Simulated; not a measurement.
# Cu2Al4, PBE: a self-consistent calculation at fixed positions

Program: an electronic-structure code (development build), plane waves with its own PAW datasets. The cell matches entry 9012196 of the Crystallography Open Database, at 1.031 times its volume per atom.

## Input

Lengths are in Å, energies in eV and positions fractional. Keys for the starting density, mixing and convergence are left out.

```yaml
crystal:
  lattice:
    - [0.0, 0.0, 4.927482]
    - [3.0649, -3.0649, 2.463741]
    - [3.0649, 3.0649, -2.463741]
  atoms:
    - { symbol: Cu, position: [0.25, 0.0, 0.0] }
    - { symbol: Cu, position: [0.75, 0.0, 0.0] }
    - { symbol: Al, position: [0.6581, 0.5, 0.8162] }
    - { symbol: Al, position: [0.1581, 0.1838, 0.5] }
    - { symbol: Al, position: [0.3419, 0.5, 0.1838] }
    - { symbol: Al, position: [0.8419, 0.8162, 0.5] }
kpoints:
  mp_grid: { grid: [5, 4, 4], shift: [0.0, 0.0, 0.0] }
magnetization:
  spin_polarized: false
scf:
  occupations: { method: fermi_dirac }
  lower_state_search: "off"
hamiltonian:
  pseudopotentials: { kind: paw }
  xc: pbe
basis:
  ecutwfc: 420
```

## Result

- Free energy: -15401.2080 eV per cell, -2566.8680 eV per atom (its zero depends on the PAW datasets)
- Energy extrapolated to zero smearing: -15401.1604 eV per cell
- Valence electrons: 50
- k-points at the start of the run: 27
- Spin: not polarised

Electrons near each atom are the smooth valence density's integral over a sphere (radii in Å: Cu 1.40, Al 1.40). The spheres may overlap, only waves up to 11 Å⁻¹ are summed, and the values aren't ionic charges.

| Atom | Electrons |
|---|---|
| Cu 1 | 18.91 |
| Cu 2 | 18.91 |
| Al 3 | 2.08 |
| Al 4 | 2.08 |
| Al 5 | 2.08 |
| Al 6 | 2.08 |

Long-wave Fourier components of the smooth valence density, as its integral over the cell times exp(-iG·r), in electrons:

| h k l | d, Å | Re | Im |
|---|---|---|---|
| 0 0 1 | 4.334 | 31.4 | 0.00 |
| 0 1 0 | 4.334 | 31.4 | 0.00 |
| 0 1 1 | 3.065 | 28.6 | 0.00 |
| 0 1 -1 | 3.065 | 28.6 | 0.00 |
| 2 1 -1 | 2.464 | -25.8 | 0.00 |
| 1 0 1 | 2.396 | -0.15 | 0.00 |
| 1 0 -2 | 2.396 | 0.15 | 0.00 |
| 1 1 1 | 2.396 | 0.15 | 0.00 |
| 1 1 -2 | 2.396 | -0.15 | 0.00 |
| 1 2 0 | 2.396 | -0.15 | 0.00 |
| 1 2 -1 | 2.396 | 0.15 | 0.00 |
| 1 -1 0 | 2.396 | 0.15 | 0.00 |
| 1 -1 -1 | 2.396 | -0.15 | 0.00 |
| 0 0 2 | 2.167 | 24.0 | 0.00 |

This state isn't known to be the ground state.
